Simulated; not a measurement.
# Bi6As2S8, r2SCAN: a self-consistent calculation at fixed positions

Program: an electronic-structure code (development build), plane waves with its own PAW datasets. The cell is a known structure type with other elements put in, then strained and with its atoms displaced. It was generated, and needn't be a real material.

## Input

Lengths are in Å, energies in eV and positions fractional. Keys for the starting density, mixing and convergence are left out.

```yaml
crystal:
  lattice:
    - [8.186082, 0.011097, -0.229575]
    - [0.009641, 7.151497, 0.009209]
    - [-0.190707, 0.008805, 6.926729]
  atoms:
    - { symbol: Bi, position: [0.0066, 0.141157, 0.499916] }
    - { symbol: Bi, position: [0.489498, 0.850535, 0.982424] }
    - { symbol: Bi, position: [0.245789, 0.318311, 0.010194] }
    - { symbol: Bi, position: [0.24973, 0.671386, 0.477108] }
    - { symbol: Bi, position: [0.749296, 0.324268, 0.980476] }
    - { symbol: Bi, position: [0.741468, 0.654279, 0.487991] }
    - { symbol: As, position: [0.988656, 0.819746, 0.980725] }
    - { symbol: As, position: [0.50749, 0.166286, 0.490058] }
    - { symbol: S, position: [0.995779, 0.815099, 0.654407] }
    - { symbol: S, position: [0.497567, 0.179194, 0.14862] }
    - { symbol: S, position: [0.96748, 0.139973, 0.125523] }
    - { symbol: S, position: [0.504203, 0.850327, 0.623968] }
    - { symbol: S, position: [0.243828, 0.311109, 0.631846] }
    - { symbol: S, position: [0.237965, 0.626243, 0.137738] }
    - { symbol: S, position: [0.734138, 0.363214, 0.633546] }
    - { symbol: S, position: [0.740667, 0.665287, 0.125884] }
kpoints:
  mp_grid: { grid: [3, 3, 3], shift: [0.5, 0.5, 0.0] }
magnetization:
  spin_polarized: false
scf:
  occupations: { method: cold, width: 0.1398 }
  lower_state_search: "off"
hamiltonian:
  pseudopotentials: { kind: paw }
  xc: r2scan
basis:
  ecutwfc: 500
```

## Result

- Free energy: -91430.6607 eV per cell, -5714.4163 eV per atom (its zero depends on the PAW datasets)
- Energy extrapolated to zero smearing: -91430.6634 eV per cell
- Valence electrons: 168
- k-points at the start of the run: 14
- Spin: not polarised

Electrons near each atom are the smooth valence density's integral over a sphere (radii in Å: Bi 1.40, As 1.40, S 1.32). The spheres may overlap, only waves up to 11 Å⁻¹ are summed, and the values aren't ionic charges.

| Atom | Electrons |
|---|---|
| Bi 1 | 12.90 |
| Bi 2 | 12.85 |
| Bi 3 | 12.96 |
| Bi 4 | 12.91 |
| Bi 5 | 12.99 |
| Bi 6 | 13.01 |
| As 7 | 13.96 |
| As 8 | 13.94 |
| S 9 | 5.50 |
| S 10 | 5.53 |
| S 11 | 5.49 |
| S 12 | 5.47 |
| S 13 | 5.42 |
| S 14 | 5.57 |
| S 15 | 5.61 |
| S 16 | 5.44 |

Long-wave Fourier components of the smooth valence density, as its integral over the cell times exp(-iG·r), in electrons:

| h k l | d, Å | Re | Im |
|---|---|---|---|
| 1 0 0 | 8.177 | -0.72 | 1.43 |
| 0 1 0 | 7.152 | 2.91 | -0.62 |
| 0 0 1 | 6.919 | 0.02 | 0.26 |
| 1 0 -1 | 5.433 | 7.19 | -1.14 |
| 1 1 0 | 5.391 | -0.67 | 3.51 |
| 1 -1 0 | 5.375 | 0.52 | -5.97 |
| 1 0 1 | 5.143 | 1.65 | 2.58 |
| 0 1 1 | 4.979 | -1.02 | 2.90 |
| 0 1 -1 | 4.966 | 1.41 | -1.64 |
| 1 -1 -1 | 4.326 | -3.06 | 2.04 |
| 1 1 -1 | 4.325 | -4.69 | 2.56 |
| 1 1 1 | 4.183 | 1.53 | 2.49 |
| 1 -1 1 | 4.168 | 2.61 | 0.94 |
| 2 0 0 | 4.088 | 2.53 | -1.23 |

This state isn't known to be the ground state.
